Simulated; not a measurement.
# Co4Li2, LDA +U with spin-orbit coupling: a self-consistent calculation at fixed positions

Program: an electronic-structure code (development build), plane waves with its own PAW datasets. The cell is a known structure type with other elements put in, then strained and with its atoms displaced. It was generated, and needn't be a real material.

## Input

Lengths are in Å, energies in eV and positions fractional. Keys for the starting density, mixing and convergence are left out.

```yaml
crystal:
  lattice:
    - [-1.898938, 3.108914, 3.083599]
    - [3.705118, 0.010154, -0.066592]
    - [1.91561, 3.100007, -3.064553]
  atoms:
    - { symbol: Co, position: [0.228544, 0.141454, 0.910585], spin: 3, spin_axis: [0.40232, 0.65107, -0.64362] }
    - { symbol: Co, position: [0.590116, 0.117399, 0.277491], spin: -3, spin_axis: [0.40232, 0.65107, -0.64362] }
    - { symbol: Co, position: [0.758958, 0.811463, 0.118068], spin: 3, spin_axis: [0.40232, 0.65107, -0.64362] }
    - { symbol: Co, position: [0.388173, 0.823879, 0.737503], spin: -3, spin_axis: [0.40232, 0.65107, -0.64362] }
    - { symbol: Li, position: [0.807851, 0.560085, 0.698569] }
    - { symbol: Li, position: [0.190574, 0.441283, 0.33133] }
kpoints:
  mp_grid: { grid: [4, 6, 4], shift: [0.5, 0.0, 0.0] }
magnetization:
  noncollinear: true
  spin_orbit: true
scf:
  occupations: { method: fermi_dirac }
hamiltonian:
  pseudopotentials: { kind: paw_fr }
  xc: lda
  hubbard:
    projectors: all-electron-ortho-atomic
    sites: [{ species: Co, l: d, u_eff: 1.71 }]
basis:
  ecutwfc: 420
```

## Result

- Free energy: -20648.2037 eV per cell, -3441.3673 eV per atom (its zero depends on the PAW datasets)
- Energy extrapolated to zero smearing: -20648.1470 eV per cell
- Valence electrons: 74
- k-points at the start of the run: 96
- Spin: spinor wavefunctions
- Total spin moment of the cell: about (-4.1, 0.1, 4.2) μB

Electrons near each atom are the smooth valence density's integral over a sphere (radii in Å: Co 1.39, Li 1.40). The spheres may overlap, only waves up to 11 Å⁻¹ are summed, and the values aren't ionic charges. The spin moments are the program's own, under a smooth weight round each atom that overlaps its neighbours', so an atom can show some of a neighbour's spin and they needn't add up to the total.

| Atom | Electrons | Spin moment (x, y, z), μB |
|---|---|---|
| Co 1 | 17.26 | -1.08, 0.01, 1.10 |
| Co 2 | 17.35 | -1.08, 0.01, 1.09 |
| Co 3 | 17.25 | -1.09, 0.01, 1.10 |
| Co 4 | 17.27 | -1.08, 0.01, 1.10 |
| Li 5 | 3.16 | 0.03, 0.00, -0.03 |
| Li 6 | 3.19 | 0.03, 0.00, -0.03 |

Eigenvalues of the Hubbard occupation matrices (spin and orbital together):

- Co 1 3d: 0.54 0.56 0.69 0.69 0.72 0.93 0.94 0.96 0.97 0.97
- Co 2 3d: 0.55 0.57 0.67 0.70 0.72 0.93 0.94 0.96 0.97 0.97
- Co 3 3d: 0.54 0.56 0.68 0.69 0.73 0.93 0.94 0.96 0.97 0.97
- Co 4 3d: 0.55 0.56 0.67 0.69 0.72 0.93 0.94 0.96 0.97 0.97

Long-wave Fourier components of the smooth valence density, as its integral over the cell times exp(-iG·r), in electrons:

| h k l | d, Å | Re | Im |
|---|---|---|---|
| 1 0 0 | 4.357 | -19.0 | -1.49 |
| 0 0 1 | 4.330 | 17.5 | -1.74 |
| 1 -1 -1 | 3.214 | 18.9 | -1.33 |
| 0 1 1 | 3.188 | 1.93 | -1.71 |
| 1 -1 0 | 3.173 | -1.36 | 0.35 |
| 0 1 0 | 3.113 | 24.5 | 4.79 |
| 1 0 1 | 3.104 | 31.2 | -0.16 |
| 1 0 -1 | 3.039 | -22.8 | -2.88 |
| 0 1 2 | 2.235 | 14.8 | -1.92 |
| 2 -1 -1 | 2.233 | -15.2 | -0.59 |
| 2 -1 0 | 2.231 | 15.5 | -0.42 |
| 1 -1 -2 | 2.231 | 16.7 | -0.20 |
| 1 1 1 | 2.207 | 17.2 | 3.36 |
| 1 -1 1 | 2.189 | 19.3 | -3.67 |

This state isn't known to be the ground state.
